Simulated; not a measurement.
# ZrS2, PBEsol: a self-consistent calculation at fixed positions

Program: an electronic-structure code (development build), plane waves with its own PAW datasets. The cell matches entry 5910006 of the Crystallography Open Database, at 0.970 times its volume per atom.

## Input

Lengths are in Å, energies in eV and positions fractional. Keys for the starting density, mixing and convergence are left out.

```yaml
crystal:
  lattice:
    - [3.59326724, 0.0, 0.0]
    - [-1.79663362, 3.11185852, 0.0]
    - [0.0, 0.0, 5.79080258]
  atoms:
    - { symbol: Zr, position: [0.0, 0.0, 0.0] }
    - { symbol: S, position: [0.33333, 0.66667, 0.2492] }
    - { symbol: S, position: [0.66667, 0.33333, 0.7508] }
kpoints:
  mp_grid: { grid: [6, 6, 3], shift: [0.0, 0.0, 0.0] }
magnetization:
  spin_polarized: false
scf:
  occupations: { method: fermi_dirac }
  lower_state_search: "off"
hamiltonian:
  pseudopotentials: { kind: paw }
  xc: pbesol
basis:
  ecutwfc: 420
```

## Result

- Free energy: -5903.1275 eV per cell, -1967.7092 eV per atom (its zero depends on the PAW datasets)
- Energy extrapolated to zero smearing: -5903.1263 eV per cell
- Valence electrons: 24
- k-points at the start of the run: 17
- Spin: not polarised

Electrons near each atom are the smooth valence density's integral over a sphere (radii in Å: Zr 1.40, S 1.32). The spheres may overlap, only waves up to 11 Å⁻¹ are summed, and the values aren't ionic charges.

| Atom | Electrons |
|---|---|
| Zr 1 | 10.13 |
| S 2 | 5.42 |
| S 3 | 5.42 |

Long-wave Fourier components of the smooth valence density, as its integral over the cell times exp(-iG·r), in electrons:

| h k l | d, Å | Re | Im |
|---|---|---|---|
| 0 0 1 | 5.791 | 9.57 | 0.00 |
| 0 1 0 | 3.112 | 3.27 | 0.00 |
| 1 0 0 | 3.112 | 3.27 | 0.00 |
| 1 -1 0 | 3.112 | 3.27 | 0.00 |
| 0 0 2 | 2.895 | 0.74 | 0.00 |
| 0 1 1 | 2.741 | 9.02 | 0.00 |
| 0 1 -1 | 2.741 | 1.33 | 0.00 |
| 1 0 1 | 2.741 | 1.33 | 0.00 |
| 1 0 -1 | 2.741 | 9.02 | 0.00 |
| 1 -1 1 | 2.741 | 9.02 | 0.00 |
| 1 -1 -1 | 2.741 | 1.33 | 0.00 |
| 0 1 2 | 2.120 | 4.83 | 0.00 |
| 0 1 -2 | 2.120 | 4.41 | 0.00 |
| 1 0 2 | 2.120 | 4.41 | 0.00 |

This state isn't known to be the ground state.
